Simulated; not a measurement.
# Cu6S6Se, r2SCAN: a self-consistent calculation at fixed positions

Program: an electronic-structure code (development build), plane waves with its own PAW datasets. The cell is a crystal's, with a point defect. It was generated, and needn't be a real material.

## Input

Lengths are in Å, energies in eV and positions fractional. Keys for the starting density, mixing and convergence are left out.

```yaml
crystal:
  lattice:
    - [3.922435, 0.014053, -0.034896]
    - [-1.949047, 3.312096, 0.081482]
    - [-0.150603, 0.319112, 17.852425]
  atoms:
    - { symbol: Cu, position: [0.332846, 0.662431, 0.105772] }
    - { symbol: Cu, position: [0.654383, 0.314417, 0.600785] }
    - { symbol: Cu, position: [0.301633, 0.652549, 0.389411] }
    - { symbol: Cu, position: [0.623483, 0.283053, 0.900755] }
    - { symbol: Cu, position: [0.35068, 0.655333, 0.748898] }
    - { symbol: Cu, position: [0.708584, 0.331319, 0.253382] }
    - { symbol: S, position: [0.999706, 0.039985, 0.056878] }
    - { symbol: S, position: [0.009822, 0.989531, 0.56195] }
    - { symbol: S, position: [0.967736, 0.006663, 0.439922] }
    - { symbol: S, position: [0.004111, 0.006293, 0.941042] }
    - { symbol: S, position: [0.378864, 0.700437, 0.245626] }
    - { symbol: S, position: [0.623518, 0.330227, 0.749145] }
    - { symbol: Se, position: [0.311285, 0.600374, 0.965131] }
kpoints:
  mp_grid: { grid: [5, 5, 1], shift: [0.5, 0.0, 0.5] }
magnetization:
  spin_polarized: false
scf:
  occupations: { method: gaussian, width: 0.0436 }
  lower_state_search: "off"
hamiltonian:
  pseudopotentials: { kind: paw }
  xc: r2scan
basis:
  ecutwfc: 500
```

## Result

- Free energy: -50695.7486 eV per cell, -3899.6730 eV per atom (its zero depends on the PAW datasets)
- Energy extrapolated to zero smearing: -50695.7459 eV per cell
- Valence electrons: 166
- k-points at the start of the run: 13
- Spin: not polarised

Electrons near each atom are the smooth valence density's integral over a sphere (radii in Å: Cu 1.40, S 1.32, Se 1.40). The spheres may overlap, only waves up to 11 Å⁻¹ are summed, and the values aren't ionic charges.

| Atom | Electrons |
|---|---|
| Cu 1 | 18.52 |
| Cu 2 | 18.45 |
| Cu 3 | 18.37 |
| Cu 4 | 18.86 |
| Cu 5 | 18.78 |
| Cu 6 | 18.72 |
| S 7 | 5.63 |
| S 8 | 5.39 |
| S 9 | 5.37 |
| S 10 | 6.16 |
| S 11 | 5.51 |
| S 12 | 5.56 |
| Se 13 | 15.85 |

Long-wave Fourier components of the smooth valence density, as its integral over the cell times exp(-iG·r), in electrons:

| h k l | d, Å | Re | Im |
|---|---|---|---|
| 0 0 1 | 17.841 | 15.5 | 2.04 |
| 0 0 2 | 8.920 | 1.06 | 6.71 |
| 0 0 3 | 5.947 | 14.8 | 10.8 |
| 0 0 4 | 4.460 | -5.98 | 8.33 |
| 0 0 5 | 3.568 | 3.81 | 18.4 |
| 1 0 0 | 3.388 | -41.8 | -12.4 |
| 1 -1 0 | 3.365 | -41.9 | 15.9 |
| 1 0 1 | 3.330 | -13.8 | -21.5 |
| 1 -1 -1 | 3.327 | -11.5 | 6.08 |
| 1 0 -1 | 3.326 | -2.50 | -2.36 |
| 0 1 0 | 3.317 | -41.6 | 2.09 |
| 1 -1 1 | 3.286 | 8.67 | 19.0 |
| 0 1 1 | 3.284 | 4.59 | 7.43 |
| 0 1 -1 | 3.240 | -16.6 | 4.26 |

This state isn't known to be the ground state.
